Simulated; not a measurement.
# EuP2Mn2, PBE: a self-consistent calculation at fixed positions

Program: an electronic-structure code (development build), plane waves with its own PAW datasets. The cell is strained, with displaced atoms. It was generated, and needn't be a real material.

## Input

Lengths are in Å, energies in eV and positions fractional. Keys for the starting density, mixing and convergence are left out.

```yaml
crystal:
  lattice:
    - [1.982809, 3.545149, 0.055893]
    - [-1.996775, 3.553212, -0.000545]
    - [0.09582, 0.054254, 6.836786]
  atoms:
    - { symbol: Eu, position: [0.003075, 0.998778, 0.999529] }
    - { symbol: P, position: [0.336815, 0.320932, 0.268455] }
    - { symbol: P, position: [0.6804, 0.668068, 0.734642] }
    - { symbol: Mn, position: [0.33381, 0.329791, 0.621018] }
    - { symbol: Mn, position: [0.671074, 0.673013, 0.367241] }
kpoints:
  mp_grid: { grid: [5, 5, 3], shift: [0.5, 0.0, 0.0] }
magnetization:
  spin_polarized: true
scf:
  occupations: { method: methfessel_paxton, width: 0.0459 }
hamiltonian:
  pseudopotentials: { kind: paw }
  xc: pbe
basis:
  ecutwfc: 420
```

## Result

- Free energy: -18079.1735 eV per cell, -3615.8347 eV per atom (its zero depends on the PAW datasets)
- Energy extrapolated to zero smearing: -18079.1733 eV per cell
- Valence electrons: 57
- k-points at the start of the run: 38
- Spin: collinear
- Total spin moment of the cell: about -6.8 μB

Electrons near each atom are the smooth valence density's integral over a sphere (radii in Å: Eu 1.40, P 1.39, Mn 1.40). The spheres may overlap, only waves up to 11 Å⁻¹ are summed, and the values aren't ionic charges. The spin moments are the program's own, from other spheres that don't overlap.

| Atom | Electrons | Spin moment, μB |
|---|---|---|
| Eu 1 | 14.83 | -6.60 |
| P 2 | 4.79 | 0.00 |
| P 3 | 4.73 | 0.04 |
| Mn 4 | 14.37 | -3.27 |
| Mn 5 | 14.38 | 3.25 |

Long-wave Fourier components of the smooth valence density, as its integral over the cell times exp(-iG·r), in electrons:

| h k l | d, Å | Re | Im |
|---|---|---|---|
| 0 0 1 | 6.834 | -5.28 | -0.67 |
| 1 1 0 | 3.549 | -3.94 | 0.21 |
| 0 1 0 | 3.477 | -1.91 | 0.11 |
| 1 0 0 | 3.464 | -2.32 | 0.09 |
| 0 0 2 | 3.417 | 5.72 | 0.11 |
| 1 1 1 | 3.170 | 8.86 | -0.26 |
| 1 0 1 | 3.131 | 27.3 | 0.50 |
| 1 1 -1 | 3.129 | 27.8 | -1.39 |
| 0 1 -1 | 3.120 | 7.31 | 0.52 |
| 0 1 1 | 3.078 | 26.9 | 0.60 |
| 1 0 -1 | 3.050 | 7.36 | -0.05 |
| 1 1 2 | 2.481 | 24.3 | 0.69 |
| 1 0 2 | 2.473 | -6.19 | -1.14 |
| 0 1 -2 | 2.458 | 24.5 | -1.29 |

This state isn't known to be the ground state.
